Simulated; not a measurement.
# LaRbO2, r2SCAN: a self-consistent calculation at fixed positions

Program: an electronic-structure code (development build), plane waves with its own PAW datasets. The cell is strained, with displaced atoms. It was generated, and needn't be a real material.

## Input

Lengths are in Å, energies in eV and positions fractional. Keys for the starting density, mixing and convergence are left out.

```yaml
crystal:
  lattice:
    - [3.692784, -0.00654, 0.058928]
    - [-1.852056, 3.135594, 0.016078]
    - [0.106953, -1.996138, 6.600447]
  atoms:
    - { symbol: La, position: [0.540921, 0.01038, 0.493861] }
    - { symbol: Rb, position: [0.978152, 0.021903, 0.981509] }
    - { symbol: O, position: [0.272602, 0.44592, 0.658431] }
    - { symbol: O, position: [0.725346, 0.526049, 0.336029] }
kpoints:
  mp_grid: { grid: [6, 6, 3], shift: [0.0, 0.0, 0.5] }
magnetization:
  spin_polarized: false
scf:
  occupations: { method: gaussian, width: 0.2156 }
  lower_state_search: "off"
hamiltonian:
  pseudopotentials: { kind: paw }
  xc: r2scan
basis:
  ecutwfc: 500
```

## Result

- Free energy: -10685.2172 eV per cell, -2671.3043 eV per atom (its zero depends on the PAW datasets)
- Energy extrapolated to zero smearing: -10685.2172 eV per cell
- Valence electrons: 32
- k-points at the start of the run: 56
- Spin: not polarised

Electrons near each atom are the smooth valence density's integral over a sphere (radii in Å: La 1.40, Rb 1.40, O 0.95). The spheres may overlap, only waves up to 11 Å⁻¹ are summed, and the values aren't ionic charges.

| Atom | Electrons |
|---|---|
| La 1 | 8.50 |
| Rb 2 | 7.49 |
| O 3 | 5.71 |
| O 4 | 5.74 |

Long-wave Fourier components of the smooth valence density, as the integral over the cell of the density times exp(-iG·r), in electrons:

| h k l | d, Å | Re | Im |
|---|---|---|---|
| 0 0 1 | 6.626 | -7.58 | 0.42 |
| 0 0 2 | 3.313 | 4.89 | 1.27 |
| 1 0 0 | 3.155 | -1.29 | 1.72 |
| 1 -1 0 | 3.140 | 3.66 | 1.74 |
| 0 1 -1 | 3.080 | 2.78 | -0.44 |
| 1 -1 1 | 3.045 | -1.14 | 1.57 |
| 0 1 0 | 3.011 | -0.69 | -1.64 |
| 1 0 -1 | 2.988 | 0.99 | -1.01 |
| 1 0 1 | 2.727 | 14.9 | 0.35 |
| 1 -1 -1 | 2.667 | 11.6 | -0.67 |
| 0 1 -2 | 2.616 | 11.8 | -1.39 |
| 1 -1 2 | 2.502 | 5.07 | 1.61 |
| 0 1 1 | 2.495 | 5.94 | 0.60 |
| 1 0 -2 | 2.432 | 7.76 | 0.40 |

This state isn't known to be the ground state.
